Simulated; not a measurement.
# CuSe, B3LYP: a self-consistent calculation at fixed positions

Program: an electronic-structure code (development build), plane waves with its own PAW datasets. The cell is a known structure type with other elements put in, then strained and with its atoms displaced. It was generated, and needn't be a real material.

## Input

Lengths are in Å, energies in eV and positions fractional. Keys for the starting density, mixing and convergence are left out.

```yaml
crystal:
  lattice:
    - [0.00112, 2.790727, 2.753418]
    - [2.784588, 0.002263, 2.752275]
    - [2.780392, 2.785389, 0.006458]
  atoms:
    - { symbol: Cu, position: [0.002571, 0.95634, 0.982434] }
    - { symbol: Se, position: [0.26545, 0.284732, 0.217296] }
kpoints:
  mp_grid: { grid: [3, 3, 3], shift: [0, 0, 0] }
magnetization:
  spin_polarized: false
scf:
  occupations: { method: fermi_dirac, width: 0.0871 }
hamiltonian:
  pseudopotentials: { kind: paw }
  xc: b3lyp
basis:
  ecutwfc: 420
```

## Result

The hybrid ran on the mesh above. Its free energy and density were then corrected to a 6×6×6 mesh, by adding the change that a BLYP run showed between the two meshes.

- Free energy: -12111.4273 eV per cell, -6055.7136 eV per atom (its zero depends on the PAW datasets)
- Valence electrons: 35
- k-points at the start of the run: 14
- Spin: not polarised

Electrons near each atom are the smooth valence density's integral over a sphere (radii in Å: Cu 1.40, Se 1.40). The spheres may overlap, only waves up to 11 Å⁻¹ are summed, and the values aren't ionic charges.

| Atom | Electrons |
|---|---|
| Cu 1 | 18.70 |
| Se 2 | 15.13 |

Long-wave Fourier components of the smooth valence density, as the integral over the cell of the density times exp(-iG·r), in electrons:

| h k l | d, Å | Re | Im |
|---|---|---|---|
| 1 1 1 | 3.205 | 15.2 | 16.7 |
| 1 0 0 | 3.204 | 13.9 | -11.5 |
| 0 1 0 | 3.202 | 12.0 | -6.95 |
| 0 0 1 | 3.195 | 17.2 | -9.41 |
| 1 0 1 | 2.787 | 3.73 | 0.19 |
| 0 1 1 | 2.782 | 2.71 | 5.42 |
| 1 1 0 | 2.750 | 3.79 | 6.76 |
| 1 -1 0 | 1.970 | 18.4 | -2.33 |
| 1 1 2 | 1.968 | 17.7 | 5.94 |
| 2 1 1 | 1.960 | 18.0 | 2.32 |
| 1 2 1 | 1.958 | 16.2 | 4.31 |
| 0 1 -1 | 1.955 | 18.0 | -1.26 |
| 1 0 -1 | 1.954 | 18.4 | -3.67 |
| 2 0 1 | 1.680 | 9.65 | 7.19 |

This state isn't known to be the ground state.
